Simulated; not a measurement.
# Sm2N2, PBE: a self-consistent calculation at fixed positions

Program: an electronic-structure code (development build), plane waves with its own PAW datasets. The cell is a known structure type with other elements put in, at an estimated volume. It was generated, and needn't be a real material.

## Input

Lengths are in Å, energies in eV and positions fractional. Keys for the starting density, mixing and convergence are left out.

```yaml
crystal:
  lattice:
    - [2.531561, 2.531561, 5.063122]
    - [-2.531561, 2.531561, 0.0]
    - [2.531561, 2.531561, 0.0]
  atoms:
    - { symbol: Sm, position: [0.0, 0.0, 0.0] }
    - { symbol: Sm, position: [0.5, 0.5, 0.0] }
    - { symbol: "N", position: [0.0, 0.5, 0.5] }
    - { symbol: "N", position: [0.5, 0.0, 0.5] }
kpoints:
  mp_grid: { grid: [4, 5, 6], shift: [0.0, 0.0, 0.0] }
magnetization:
  spin_polarized: true
  magnetic_field: 64.62
scf:
  occupations: { method: fermi_dirac }
hamiltonian:
  pseudopotentials: { kind: paw }
  xc: pbe
basis:
  ecutwfc: 420
```

## Result

- Free energy: -17261.6432 eV per cell, -4315.4108 eV per atom (its zero depends on the PAW datasets)
- Energy extrapolated to zero smearing: -17261.4448 eV per cell
- Valence electrons: 42
- k-points at the start of the run: 42
- Spin: collinear
- Total spin moment of the cell: about 10.0 μB

Electrons near each atom are the smooth valence density's integral over a sphere (radii in Å: Sm 1.40, N 1.02). The spheres may overlap, only waves up to 11 Å⁻¹ are summed, and the values aren't ionic charges. The spin moments are the program's own, from other spheres that don't overlap.

| Atom | Electrons | Spin moment, μB |
|---|---|---|
| Sm 1 | 13.77 | 5.09 |
| Sm 2 | 13.77 | 5.09 |
| N 3 | 4.74 | -0.34 |
| N 4 | 4.74 | -0.34 |

Long-wave Fourier components of the smooth valence density, as its integral over the cell times exp(-iG·r), in electrons:

| h k l | d, Å | Re | Im |
|---|---|---|---|
| 0 0 1 | 2.923 | 10.1 | 0.00 |
| 1 1 0 | 2.923 | 10.1 | 0.00 |
| 1 -1 0 | 2.923 | 10.1 | 0.00 |
| 2 0 1 | 2.923 | 10.1 | 0.00 |
| 1 1 1 | 2.532 | 20.4 | 0.00 |
| 1 -1 1 | 2.532 | 20.4 | 0.00 |
| 2 0 0 | 2.532 | 20.4 | 0.00 |
| 3 1 1 | 1.790 | 11.3 | 0.00 |
| 3 -1 1 | 1.790 | 11.3 | 0.00 |
| 0 2 0 | 1.790 | 11.3 | 0.00 |
| 1 1 -1 | 1.790 | 11.3 | 0.00 |
| 1 -1 -1 | 1.790 | 11.3 | 0.00 |
| 2 0 2 | 1.790 | 11.3 | 0.00 |
| 0 2 1 | 1.527 | 3.45 | 0.00 |

A later search on this cell and these settings reached a state 1.2 meV per atom lower, so the state above isn't the ground state. An open f shell has many self-consistent states, and a run often ends in a higher one.
